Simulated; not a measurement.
# F8ScLi2, a composed functional: a self-consistent calculation at fixed positions

Program: an electronic-structure code (development build), plane waves with its own PAW datasets. The cell is a crystal's, with a point defect. It was generated, and needn't be a real material.

## Input

Lengths are in Å, energies in eV and positions fractional. Keys for the starting density, mixing and convergence are left out.

```yaml
crystal:
  lattice:
    - [-0.123214, 4.749304, 0.043204]
    - [5.093712, -0.123214, 0.009535]
    - [2.475605, 2.269348, -4.983515]
  atoms:
    - { symbol: F, position: [0.117284, 0.326267, 0.920536] }
    - { symbol: F, position: [0.842848, 0.961406, 0.400036] }
    - { symbol: F, position: [0.463821, 0.732229, 0.918439] }
    - { symbol: F, position: [0.266158, 0.589734, 0.408606] }
    - { symbol: F, position: [0.90548, 0.67644, 0.062237] }
    - { symbol: F, position: [0.166401, 0.017745, 0.585813] }
    - { symbol: F, position: [0.563667, 0.237906, 0.082379] }
    - { symbol: F, position: [0.747024, 0.387615, 0.579557] }
    - { symbol: Sc, position: [0.878209, 0.615625, 0.751042] }
    - { symbol: Li, position: [0.385665, 0.138624, 0.734723] }
    - { symbol: Li, position: [0.6244, 0.865429, 0.256603] }
kpoints:
  mp_grid: { grid: [4, 4, 4], shift: [0.5, 0.5, 0.0] }
magnetization:
  spin_polarized: false
scf:
  occupations: { method: fermi_dirac, width: 0.0109 }
  lower_state_search: "off"
hamiltonian:
  pseudopotentials: { kind: paw }
  xc:
    exchange: { pbe: { weight: 1.0, kappa: 1.263, mu: 0.118 } }
    correlation: pbe
basis:
  ecutwfc: 420
```

## Result

- Free energy: -8904.6669 eV per cell, -809.5152 eV per atom (its zero depends on the PAW datasets)
- Energy extrapolated to zero smearing: -8904.6611 eV per cell
- Valence electrons: 73
- k-points at the start of the run: 32
- Spin: not polarised

Electrons near each atom are the smooth valence density's integral over a sphere (radii in Å: F 0.96, Sc 1.40, Li 1.40). The spheres may overlap, only waves up to 11 Å⁻¹ are summed, and the values aren't ionic charges.

| Atom | Electrons |
|---|---|
| F 1 | 6.56 |
| F 2 | 6.57 |
| F 3 | 6.55 |
| F 4 | 6.54 |
| F 5 | 6.55 |
| F 6 | 6.60 |
| F 7 | 6.57 |
| F 8 | 6.62 |
| Sc 9 | 10.04 |
| Li 10 | 3.99 |
| Li 11 | 4.31 |

Long-wave Fourier components of the smooth valence density, as its integral over the cell times exp(-iG·r), in electrons:

| h k l | d, Å | Re | Im |
|---|---|---|---|
| 0 0 1 | 5.009 | 0.70 | 8.09 |
| 0 1 0 | 4.545 | -6.83 | 5.39 |
| 0 1 1 | 4.529 | -5.56 | -6.17 |
| 1 0 0 | 4.318 | 6.29 | 5.75 |
| 1 0 1 | 4.258 | -3.83 | 6.23 |
| 1 -1 0 | 3.560 | -0.04 | -6.61 |
| 1 1 1 | 3.386 | 1.90 | -6.50 |
| 1 -1 -1 | 2.916 | -11.0 | 0.84 |
| 1 -1 1 | 2.888 | 7.45 | 0.31 |
| 1 1 0 | 2.826 | -5.01 | 1.06 |
| 0 1 -1 | 2.798 | -7.85 | 5.47 |
| 0 1 2 | 2.786 | -10.2 | -5.45 |
| 1 1 2 | 2.785 | 5.93 | -1.22 |
| 1 0 -1 | 2.754 | -7.24 | -3.56 |

This state isn't known to be the ground state.
